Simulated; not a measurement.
# Sc4I4Sn2, PBE +U: a self-consistent calculation at fixed positions

Program: an electronic-structure code (development build), plane waves with its own PAW datasets. The cell is a known structure type with other elements put in, then strained and with its atoms displaced. It was generated, and needn't be a real material.

## Input

Lengths are in Å, energies in eV and positions fractional. Keys for the starting density, mixing and convergence are left out.

```yaml
crystal:
  lattice:
    - [8.079689, 0.030382, 0.09976]
    - [0.030382, 8.434264, 0.149564]
    - [0.047118, 0.070641, 4.030895]
  atoms:
    - { symbol: Sc, position: [0.169894, 0.665231, 0.501184] }
    - { symbol: Sc, position: [0.332234, 0.172019, 0.493111] }
    - { symbol: Sc, position: [0.828461, 0.32314, 0.520003] }
    - { symbol: Sc, position: [0.666136, 0.832562, 0.475544] }
    - { symbol: I, position: [0.367745, 0.861203, 0.982375] }
    - { symbol: I, position: [0.132537, 0.363975, 0.021248] }
    - { symbol: I, position: [0.642887, 0.134673, 0.004287] }
    - { symbol: I, position: [0.867822, 0.638951, 0.003451] }
    - { symbol: Sn, position: [0.005764, 0.004267, 0.975119] }
    - { symbol: Sn, position: [0.502636, 0.49941, 0.003473] }
kpoints:
  mp_grid: { grid: [3, 2, 5], shift: [0.5, 0.0, 0.5] }
magnetization:
  spin_polarized: false
scf:
  occupations: { method: methfessel_paxton, width: 0.0733 }
  lower_state_search: "off"
hamiltonian:
  pseudopotentials: { kind: paw }
  xc: pbe
  hubbard:
    projectors: all-electron-ortho-atomic
    sites: [{ species: Sc, l: d, u_eff: 7.14 }]
basis:
  ecutwfc: 420
```

## Result

- Free energy: -50625.7883 eV per cell, -5062.5788 eV per atom (its zero depends on the PAW datasets)
- Energy extrapolated to zero smearing: -50625.7879 eV per cell
- Valence electrons: 140
- k-points at the start of the run: 16
- Spin: not polarised

Electrons near each atom are the smooth valence density's integral over a sphere (radii in Å: Sc 1.40, I 1.40, Sn 1.40). The spheres may overlap, only waves up to 11 Å⁻¹ are summed, and the values aren't ionic charges.

| Atom | Electrons |
|---|---|
| Sc 1 | 9.46 |
| Sc 2 | 9.46 |
| Sc 3 | 9.43 |
| Sc 4 | 9.46 |
| I 5 | 15.22 |
| I 6 | 15.24 |
| I 7 | 15.24 |
| I 8 | 15.23 |
| Sn 9 | 12.18 |
| Sn 10 | 12.17 |

Eigenvalues of the Hubbard occupation matrices (for one spin):

- Sc 1 3d: 0.04 0.04 0.04 0.06 0.79
- Sc 2 3d: 0.03 0.04 0.04 0.06 0.80
- Sc 3 3d: 0.03 0.03 0.05 0.07 0.72
- Sc 4 3d: 0.04 0.04 0.04 0.06 0.78

Long-wave Fourier components of the smooth valence density, as its integral over the cell times exp(-iG·r), in electrons:

| h k l | d, Å | Re | Im |
|---|---|---|---|
| 0 1 0 | 8.430 | 0.26 | -0.39 |
| 1 0 0 | 8.078 | 0.35 | 0.36 |
| 1 1 0 | 5.852 | -9.30 | -0.12 |
| 1 -1 0 | 5.813 | -10.4 | 1.87 |
| 0 2 0 | 4.215 | -4.17 | -0.90 |
| 2 0 0 | 4.039 | -2.26 | -1.11 |
| 0 0 1 | 4.028 | 38.6 | -0.03 |
| 1 2 0 | 3.747 | 13.4 | -2.11 |
| 1 -2 0 | 3.727 | -13.5 | 1.20 |
| 0 1 1 | 3.685 | -0.73 | 3.02 |
| 2 1 0 | 3.652 | -14.3 | 1.39 |
| 1 0 1 | 3.640 | 0.89 | 1.62 |
| 2 -1 0 | 3.633 | 12.5 | -1.10 |
| 0 1 -1 | 3.586 | 0.65 | -1.87 |

A later search on this cell and these settings reached a lower state, so the state above isn't the ground state.
